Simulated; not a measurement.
# Hf2Te6Fe2, PBEsol: a self-consistent calculation at fixed positions

Program: an electronic-structure code (development build), plane waves with its own PAW datasets. The cell is a known structure type with other elements put in, at an estimated volume. It was generated, and needn't be a real material.

## Input

Lengths are in Å, energies in eV and positions fractional. Keys for the starting density, mixing and convergence are left out.

```yaml
crystal:
  lattice:
    - [7.43911837, 0.0, 0.0]
    - [0.0, 3.6407182, 0.0]
    - [-3.28509289, 0.0, 9.4547602]
  atoms:
    - { symbol: Hf, position: [0.3339, 0.3443, 0.30055] }
    - { symbol: Hf, position: [0.6661, 0.8443, 0.69945] }
    - { symbol: Te, position: [0.9392, 0.362, 0.1864] }
    - { symbol: Te, position: [0.0608, 0.862, 0.8136] }
    - { symbol: Te, position: [0.4835, 0.863, 0.1588] }
    - { symbol: Te, position: [0.5165, 0.363, 0.8412] }
    - { symbol: Te, position: [0.7177, 0.367, 0.497] }
    - { symbol: Te, position: [0.2823, 0.867, 0.503] }
    - { symbol: Fe, position: [0.1151, 0.863, 0.0891] }
    - { symbol: Fe, position: [0.8849, 0.363, 0.9109] }
kpoints:
  mp_grid: { grid: [3, 5, 2], shift: [0.0, 0.5, 0.0] }
magnetization:
  spin_polarized: false
scf:
  occupations: { method: gaussian, width: 0.2713 }
hamiltonian:
  pseudopotentials: { kind: paw }
  xc: pbesol
basis:
  ecutwfc: 420
```

## Result

- Free energy: -81506.1452 eV per cell, -8150.6145 eV per atom (its zero depends on the PAW datasets)
- Energy extrapolated to zero smearing: -81505.9681 eV per cell
- Valence electrons: 180
- k-points at the start of the run: 12
- Spin: not polarised

Electrons near each atom are the smooth valence density's integral over a sphere (radii in Å: Hf 1.40, Te 1.40, Fe 1.40). The spheres may overlap, only waves up to 11 Å⁻¹ are summed, and the values aren't ionic charges.

| Atom | Electrons |
|---|---|
| Hf 1 | 24.15 |
| Hf 2 | 24.15 |
| Te 3 | 14.17 |
| Te 4 | 14.17 |
| Te 5 | 14.21 |
| Te 6 | 14.21 |
| Te 7 | 14.20 |
| Te 8 | 14.20 |
| Fe 9 | 15.74 |
| Fe 10 | 15.74 |

Long-wave Fourier components of the smooth valence density, as its integral over the cell times exp(-iG·r), in electrons:

| h k l | d, Å | Re | Im |
|---|---|---|---|
| 0 0 1 | 9.455 | 8.51 | 0.00 |
| 1 0 0 | 7.027 | -9.31 | 0.00 |
| 1 0 -1 | 6.811 | 68.5 | 0.00 |
| 1 0 1 | 4.920 | -13.7 | 0.00 |
| 0 0 2 | 4.727 | -25.4 | 0.00 |
| 1 0 -2 | 4.702 | 6.53 | 0.00 |
| 2 0 -1 | 3.716 | 10.2 | 0.00 |
| 2 0 0 | 3.514 | 0.80 | 0.00 |
| 1 0 2 | 3.435 | 21.7 | 0.00 |
| 2 0 -2 | 3.405 | 5.01 | 0.00 |
| 0 1 1 | 3.397 | -21.3 | 12.6 |
| 0 1 -1 | 3.397 | 21.3 | -12.6 |
| 1 0 -3 | 3.310 | -11.4 | 0.00 |
| 1 1 0 | 3.233 | 7.65 | -12.1 |

This state isn't known to be the ground state.
